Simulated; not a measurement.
# Tl3Pd9, PBE: a self-consistent calculation at fixed positions

Program: an electronic-structure code (development build), plane waves with its own PAW datasets. The cell is a slab in vacuum. It was generated, and needn't be a real material.

## Input

Lengths are in Å, energies in eV and positions fractional. Keys for the starting density, mixing and convergence are left out.

```yaml
crystal:
  lattice:
    - [4.036583, 0.0, 0.0]
    - [-0.013458, -4.021378, 0.0]
    - [0.0, 0.0, 26.26702388]
  atoms:
    - { symbol: Tl, position: [0.340527, 0.383442, 0.38447713] }
    - { symbol: Tl, position: [0.797173, 0.89883, 0.53329145] }
    - { symbol: Tl, position: [0.425973, 0.441005, 0.67429661] }
    - { symbol: Pd, position: [0.323796, 0.830815, 0.32359966], spin: 1.0 }
    - { symbol: Pd, position: [0.923829, 0.43264, 0.4620161], spin: 1.0 }
    - { symbol: Pd, position: [0.402506, 0.904386, 0.60128904], spin: 1.0 }
    - { symbol: Pd, position: [0.902452, 0.329546, 0.33807508], spin: 1.0 }
    - { symbol: Pd, position: [0.390829, 0.844748, 0.4559968], spin: 1.0 }
    - { symbol: Pd, position: [0.906825, 0.440792, 0.6006915], spin: 1.0 }
    - { symbol: Pd, position: [0.951335, 0.842761, 0.39121201], spin: 1.0 }
    - { symbol: Pd, position: [0.385885, 0.364156, 0.52796668], spin: 1.0 }
    - { symbol: Pd, position: [0.93194, 0.97203, 0.67640034], spin: 1.0 }
kpoints:
  mp_grid: { grid: [5, 5, 1], shift: [0.0, 0.5, 0.0] }
magnetization:
  spin_polarized: true
scf:
  occupations: { method: fermi_dirac }
hamiltonian:
  pseudopotentials: { kind: paw }
  xc: pbe
efield:
  axis: 3
  dipole_correction: true
  amplitude: -0.191
basis:
  ecutwfc: 420
```

## Result

- Free energy: -97080.5300 eV per cell, -8090.0442 eV per atom (its zero depends on the PAW datasets)
- Energy extrapolated to zero smearing: -97080.4057 eV per cell
- Valence electrons: 201
- k-points at the start of the run: 13
- Spin: collinear, with every site's spin moment under 0.01 μB

Electrons near each atom are the smooth valence density's integral over a sphere (radii in Å: Tl 1.40, Pd 1.40). The spheres may overlap, only waves up to 11 Å⁻¹ are summed, and the values aren't ionic charges.

| Atom | Electrons |
|---|---|
| Tl 1 | 12.22 |
| Tl 2 | 11.76 |
| Tl 3 | 11.40 |
| Pd 4 | 17.54 |
| Pd 5 | 17.59 |
| Pd 6 | 17.56 |
| Pd 7 | 17.93 |
| Pd 8 | 17.60 |
| Pd 9 | 17.46 |
| Pd 10 | 18.01 |
| Pd 11 | 17.56 |
| Pd 12 | 17.23 |

Long-wave Fourier components of the smooth valence density, as its integral over the cell times exp(-iG·r), in electrons:

| h k l | d, Å | Re | Im |
|---|---|---|---|
| 0 0 1 | 26.267 | -148 | -5.69 |
| 0 0 2 | 13.133 | 37.7 | 7.74 |
| 0 0 3 | 8.756 | 39.3 | -4.11 |
| 0 0 4 | 6.567 | -38.5 | -2.84 |
| 0 0 5 | 5.253 | -4.26 | 6.30 |
| 0 0 6 | 4.378 | 26.8 | -0.74 |
| 1 0 0 | 4.037 | 12.5 | -9.36 |
| 0 1 0 | 4.021 | -1.77 | 8.28 |
| 1 0 1 | 3.990 | -15.1 | -0.11 |
| 1 0 -1 | 3.990 | 3.12 | 12.4 |
| 0 1 1 | 3.975 | 10.6 | -1.77 |
| 0 1 -1 | 3.975 | -0.21 | -9.84 |
| 1 0 2 | 3.858 | 1.13 | 11.9 |
| 1 0 -2 | 3.858 | -16.8 | -12.1 |

This state isn't known to be the ground state.
